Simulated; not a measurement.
# Na3SO4F, r2SCAN: a self-consistent calculation at fixed positions

Program: an electronic-structure code (development build), plane waves with its own PAW datasets. The cell matches entry 9000296 of the Crystallography Open Database, at 1.018 times its volume per atom.

## Input

Lengths are in Å, energies in eV and positions fractional. Keys for the starting density, mixing and convergence are left out.

```yaml
crystal:
  lattice:
    - [4.875247, 0.0, 0.0]
    - [-0.153139, 4.872842, 0.0]
    - [-0.153139, -0.158028, 4.870277]
  atoms:
    - { symbol: Na, position: [0.5, 0.5, 0.0] }
    - { symbol: Na, position: [0.0, 0.5, 0.5] }
    - { symbol: Na, position: [0.5, 0.0, 0.5] }
    - { symbol: S, position: [0.496, 0.496, 0.496] }
    - { symbol: O, position: [0.315, 0.315, 0.315] }
    - { symbol: O, position: [0.671, 0.671, 0.325] }
    - { symbol: O, position: [0.325, 0.671, 0.671] }
    - { symbol: O, position: [0.671, 0.325, 0.671] }
    - { symbol: F, position: [0.0, 0.0, 0.0] }
kpoints:
  mp_grid: { grid: [4, 4, 4], shift: [0.0, 0.0, 0.0] }
magnetization:
  spin_polarized: false
scf:
  occupations: { method: fermi_dirac, width: 0.0738 }
  lower_state_search: "off"
hamiltonian:
  pseudopotentials: { kind: paw }
  xc: r2scan
basis:
  ecutwfc: 500
```

## Result

- Free energy: -8454.7702 eV per cell, -939.4189 eV per atom (its zero depends on the PAW datasets)
- Energy extrapolated to zero smearing: -8454.7702 eV per cell
- Valence electrons: 64
- k-points at the start of the run: 13
- Spin: not polarised

Electrons near each atom are the smooth valence density's integral over a sphere (radii in Å: Na 1.40, S 1.32, O 0.95, F 0.96). The spheres may overlap, only waves up to 11 Å⁻¹ are summed, and the values aren't ionic charges.

| Atom | Electrons |
|---|---|
| Na 1 | 9.37 |
| Na 2 | 9.37 |
| Na 3 | 9.37 |
| S 4 | 10.42 |
| O 5 | 6.04 |
| O 6 | 6.06 |
| O 7 | 6.06 |
| O 8 | 6.06 |
| F 9 | 6.65 |

Long-wave Fourier components of the smooth valence density, as the integral over the cell of the density times exp(-iG·r), in electrons:

| h k l | d, Å | Re | Im |
|---|---|---|---|
| 1 0 0 | 4.870 | -14.8 | -0.36 |
| 0 0 1 | 4.870 | -14.8 | -0.36 |
| 0 1 0 | 4.870 | -14.8 | -0.36 |
| 1 0 -1 | 3.501 | 6.16 | 0.00 |
| 0 1 -1 | 3.501 | 6.16 | 0.00 |
| 1 -1 0 | 3.501 | 6.16 | 0.00 |
| 1 0 1 | 3.389 | 5.50 | -0.14 |
| 1 1 0 | 3.389 | 5.50 | -0.14 |
| 0 1 1 | 3.389 | 5.50 | -0.14 |
| 1 1 -1 | 2.843 | 21.6 | -12.4 |
| 1 -1 1 | 2.843 | 21.6 | -12.4 |
| 1 -1 -1 | 2.843 | 21.6 | 12.4 |
| 1 1 1 | 2.725 | 20.3 | 12.4 |
| 2 0 0 | 2.435 | 15.5 | -0.44 |

This state isn't known to be the ground state.
